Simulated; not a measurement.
# Ni4Si4Mn4, r2SCAN: a self-consistent calculation at fixed positions

Program: an electronic-structure code (development build), plane waves with its own PAW datasets. The cell is a known structure type with other elements put in, at an estimated volume. It was generated, and needn't be a real material.

## Input

Lengths are in Å, energies in eV and positions fractional. Keys for the starting density, mixing and convergence are left out.

```yaml
crystal:
  lattice:
    - [6.123251, 0.0, 0.0]
    - [0.0, 6.988597, 0.0]
    - [0.0, 0.0, 3.654789]
  atoms:
    - { symbol: Ni, position: [0.142, 0.5609, 0.25] }
    - { symbol: Ni, position: [0.858, 0.4391, 0.75] }
    - { symbol: Ni, position: [0.642, 0.9391, 0.25] }
    - { symbol: Ni, position: [0.358, 0.0609, 0.75] }
    - { symbol: Si, position: [0.7651, 0.6229, 0.25] }
    - { symbol: Si, position: [0.2349, 0.3771, 0.75] }
    - { symbol: Si, position: [0.2651, 0.8771, 0.25] }
    - { symbol: Si, position: [0.7349, 0.1229, 0.75] }
    - { symbol: Mn, position: [0.0212, 0.1803, 0.25] }
    - { symbol: Mn, position: [0.9788, 0.8197, 0.75] }
    - { symbol: Mn, position: [0.5212, 0.3197, 0.25] }
    - { symbol: Mn, position: [0.4788, 0.6803, 0.75] }
kpoints:
  mp_grid: { grid: [3, 3, 5], shift: [0.5, 0.5, 0.0] }
magnetization:
  spin_polarized: false
scf:
  occupations: { method: gaussian, width: 0.0301 }
  lower_state_search: "off"
hamiltonian:
  pseudopotentials: { kind: paw }
  xc: r2scan
basis:
  ecutwfc: 500
```

## Result

- Free energy: -41552.6594 eV per cell, -3462.7216 eV per atom (its zero depends on the PAW datasets)
- Energy extrapolated to zero smearing: -41552.6560 eV per cell
- Valence electrons: 148
- k-points at the start of the run: 12
- Spin: not polarised

Electrons near each atom are the smooth valence density's integral over a sphere (radii in Å: Ni 1.38, Si 1.40, Mn 1.40). The spheres may overlap, only waves up to 11 Å⁻¹ are summed, and the values aren't ionic charges.

| Atom | Electrons |
|---|---|
| Ni 1 | 18.07 |
| Ni 2 | 18.07 |
| Ni 3 | 18.07 |
| Ni 4 | 18.07 |
| Si 5 | 3.75 |
| Si 6 | 3.75 |
| Si 7 | 3.75 |
| Si 8 | 3.75 |
| Mn 9 | 14.35 |
| Mn 10 | 14.35 |
| Mn 11 | 14.35 |
| Mn 12 | 14.35 |

Long-wave Fourier components of the smooth valence density, as its integral over the cell times exp(-iG·r), in electrons:

| h k l | d, Å | Re | Im |
|---|---|---|---|
| 1 1 0 | 4.606 | -16.3 | 0.00 |
| 1 -1 0 | 4.606 | -16.3 | 0.00 |
| 0 2 0 | 3.494 | 13.2 | 0.00 |
| 0 1 1 | 3.239 | -14.7 | 0.00 |
| 0 1 -1 | 3.239 | 14.7 | 0.00 |
| 2 0 0 | 3.062 | 24.5 | 0.00 |
| 1 2 0 | 3.035 | -29.5 | 0.00 |
| 1 -2 0 | 3.035 | 29.5 | 0.00 |
| 1 1 1 | 2.863 | 33.6 | 0.00 |
| 1 1 -1 | 2.863 | -33.6 | 0.00 |
| 1 -1 1 | 2.863 | 33.6 | 0.00 |
| 1 -1 -1 | 2.863 | -33.6 | 0.00 |
| 2 1 0 | 2.804 | 9.35 | 0.00 |
| 2 -1 0 | 2.804 | -9.35 | 0.00 |

This state isn't known to be the ground state.
